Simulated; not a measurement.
# Ni6Al6Tb6, PBE: a self-consistent calculation at fixed positions

Program: an electronic-structure code (development build), plane waves with its own PAW datasets. The cell is disordered. It was generated, and needn't be a real material.

## Input

Lengths are in Å, energies in eV and positions fractional. Keys for the starting density, mixing and convergence are left out.

```yaml
crystal:
  lattice:
    - [7.718276, 0.146699, 0.382816]
    - [1.578364, 7.786124, -0.181314]
    - [1.099652, -0.282085, 6.074787]
  atoms:
    - { symbol: Ni, position: [0.789396, 0.224576, 0.469724] }
    - { symbol: Ni, position: [0.85843, 0.962843, 0.774138] }
    - { symbol: Al, position: [0.076005, 0.655512, 0.652164] }
    - { symbol: Al, position: [0.131773, 0.97873, 0.001001] }
    - { symbol: Al, position: [0.859395, 0.645326, 0.992379] }
    - { symbol: Al, position: [0.026203, 0.964312, 0.39693] }
    - { symbol: Al, position: [0.420693, 0.597907, 0.465093] }
    - { symbol: Al, position: [0.840526, 0.922798, 0.155806] }
    - { symbol: Ni, position: [0.220831, 0.402775, 0.262571] }
    - { symbol: Ni, position: [0.279998, 0.106452, 0.36114] }
    - { symbol: Ni, position: [0.926742, 0.396558, 0.19379] }
    - { symbol: Ni, position: [0.241827, 0.879072, 0.614405] }
    - { symbol: Tb, position: [0.59798, 0.238394, 0.141584] }
    - { symbol: Tb, position: [0.012387, 0.253308, 0.754188] }
    - { symbol: Tb, position: [0.449799, 0.742084, 0.05957] }
    - { symbol: Tb, position: [0.746134, 0.578303, 0.604604] }
    - { symbol: Tb, position: [0.378331, 0.365175, 0.780144] }
    - { symbol: Tb, position: [0.574438, 0.977793, 0.555832] }
kpoints:
  mp_grid: { grid: [3, 3, 3], shift: [0.0, 0.0, 0.0] }
magnetization:
  spin_polarized: false
scf:
  occupations: { method: fermi_dirac }
  lower_state_search: "off"
hamiltonian:
  pseudopotentials: { kind: paw }
  xc: pbe
basis:
  ecutwfc: 420
```

## Result

- Free energy: -97894.6329 eV per cell, -5438.5907 eV per atom (its zero depends on the PAW datasets)
- Energy extrapolated to zero smearing: -97892.1881 eV per cell
- Valence electrons: 240
- k-points at the start of the run: 14
- Spin: not polarised

Electrons near each atom are the smooth valence density's integral over a sphere (radii in Å: Ni 1.38, Al 1.40, Tb 1.40). The spheres may overlap, only waves up to 11 Å⁻¹ are summed, and the values aren't ionic charges.

| Atom | Electrons |
|---|---|
| Ni 1 | 17.66 |
| Ni 2 | 17.68 |
| Al 3 | 2.27 |
| Al 4 | 2.31 |
| Al 5 | 2.31 |
| Al 6 | 2.56 |
| Al 7 | 2.26 |
| Al 8 | 2.57 |
| Ni 9 | 17.39 |
| Ni 10 | 17.58 |
| Ni 11 | 17.55 |
| Ni 12 | 17.86 |
| Tb 13 | 16.94 |
| Tb 14 | 17.01 |
| Tb 15 | 16.91 |
| Tb 16 | 17.07 |
| Tb 17 | 16.98 |
| Tb 18 | 17.00 |

Long-wave Fourier components of the smooth valence density, as its integral over the cell times exp(-iG·r), in electrons:

| h k l | d, Å | Re | Im |
|---|---|---|---|
| 0 1 0 | 7.731 | 10.2 | -44.6 |
| 1 0 0 | 7.330 | -3.60 | 2.58 |
| 1 1 0 | 6.057 | -3.26 | -20.0 |
| 0 0 1 | 5.999 | -31.6 | 6.97 |
| 1 0 1 | 5.302 | -17.9 | 5.66 |
| 0 1 -1 | 4.947 | 1.03 | -15.6 |
| 1 -1 0 | 4.799 | -13.2 | 17.6 |
| 1 1 1 | 4.571 | 2.56 | 33.2 |
| 0 1 1 | 4.557 | -48.3 | 27.4 |
| 1 -1 1 | 4.199 | 7.83 | 50.1 |
| 1 0 -1 | 4.180 | 9.46 | -13.6 |
| 1 1 -1 | 4.009 | 13.6 | -3.20 |
| 0 2 0 | 3.866 | -6.60 | 32.8 |
| 1 2 0 | 3.797 | 36.3 | 13.9 |

This state isn't known to be the ground state.
